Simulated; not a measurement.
# Co4Tb2, PBE: a self-consistent calculation at fixed positions

Program: an electronic-structure code (development build), plane waves with its own PAW datasets. The cell matches entry 1525492 of the Crystallography Open Database, at 0.963 times its volume per atom.

## Input

Lengths are in Å, energies in eV and positions fractional. Keys for the starting density, mixing and convergence are left out.

```yaml
crystal:
  lattice:
    - [2.51344175, 1.45113979, 4.12158029]
    - [-2.51344175, 1.45113979, 4.12158029]
    - [0.0, -2.9022697, 4.12158029]
  atoms:
    - { symbol: Co, position: [0.5, 0.5, 0.0], spin: 3.0 }
    - { symbol: Co, position: [0.0, 0.5, 0.5], spin: 3.0 }
    - { symbol: Co, position: [0.5, 0.0, 0.5], spin: 3.0 }
    - { symbol: Co, position: [0.5, 0.5, 0.5], spin: 3.0 }
    - { symbol: Tb, position: [0.125, 0.125, 0.125], spin: 6.0 }
    - { symbol: Tb, position: [0.875, 0.875, 0.875], spin: 6.0 }
kpoints:
  mp_grid: { grid: [5, 5, 5], shift: [0.5, 0.5, 0.5] }
magnetization:
  spin_polarized: true
scf:
  occupations: { method: gaussian, width: 0.0151 }
hamiltonian:
  pseudopotentials: { kind: paw }
  xc: pbe
basis:
  ecutwfc: 420
```

## Result

- Free energy: -40393.2072 eV per cell, -6732.2012 eV per atom (its zero depends on the PAW datasets)
- Energy extrapolated to zero smearing: -40393.2067 eV per cell
- Valence electrons: 106
- k-points at the start of the run: 63 (the crystal's symmetry wasn't imposed)
- Spin: collinear
- Total spin moment of the cell: about 15.8 μB

Electrons near each atom are the smooth valence density's integral over a sphere (radii in Å: Co 1.39, Tb 1.40). The spheres may overlap, only waves up to 11 Å⁻¹ are summed, and the values aren't ionic charges. The spin moments are the program's own, from other spheres that don't overlap.

| Atom | Electrons | Spin moment, μB |
|---|---|---|
| Co 1 | 16.86 | 1.16 |
| Co 2 | 16.86 | 1.16 |
| Co 3 | 16.86 | 1.16 |
| Co 4 | 16.83 | 1.11 |
| Tb 5 | 16.94 | 5.79 |
| Tb 6 | 16.94 | 5.79 |

Long-wave Fourier components of the smooth valence density, as its integral over the cell times exp(-iG·r), in electrons:

| h k l | d, Å | Re | Im |
|---|---|---|---|
| 1 1 1 | 4.122 | 8.73 | 0.00 |
| 0 1 0 | 4.106 | -8.74 | 0.00 |
| 1 0 0 | 4.106 | -8.74 | 0.00 |
| 0 0 1 | 4.106 | -8.74 | 0.00 |
| 1 2 1 | 2.520 | -19.7 | 0.00 |
| 2 1 1 | 2.520 | -19.7 | 0.00 |
| 1 1 2 | 2.520 | -19.7 | 0.00 |
| 0 1 -1 | 2.513 | 19.6 | 0.00 |
| 1 0 -1 | 2.513 | 19.6 | 0.00 |
| 1 -1 0 | 2.513 | 19.6 | 0.00 |
| 2 2 1 | 2.150 | -32.0 | 0.00 |
| 1 2 2 | 2.150 | -32.0 | 0.00 |
| 2 1 2 | 2.150 | -32.0 | 0.00 |
| 1 2 0 | 2.146 | -31.9 | 0.00 |

This state isn't known to be the ground state. An open f shell has many self-consistent states, and a run often ends in a higher one.
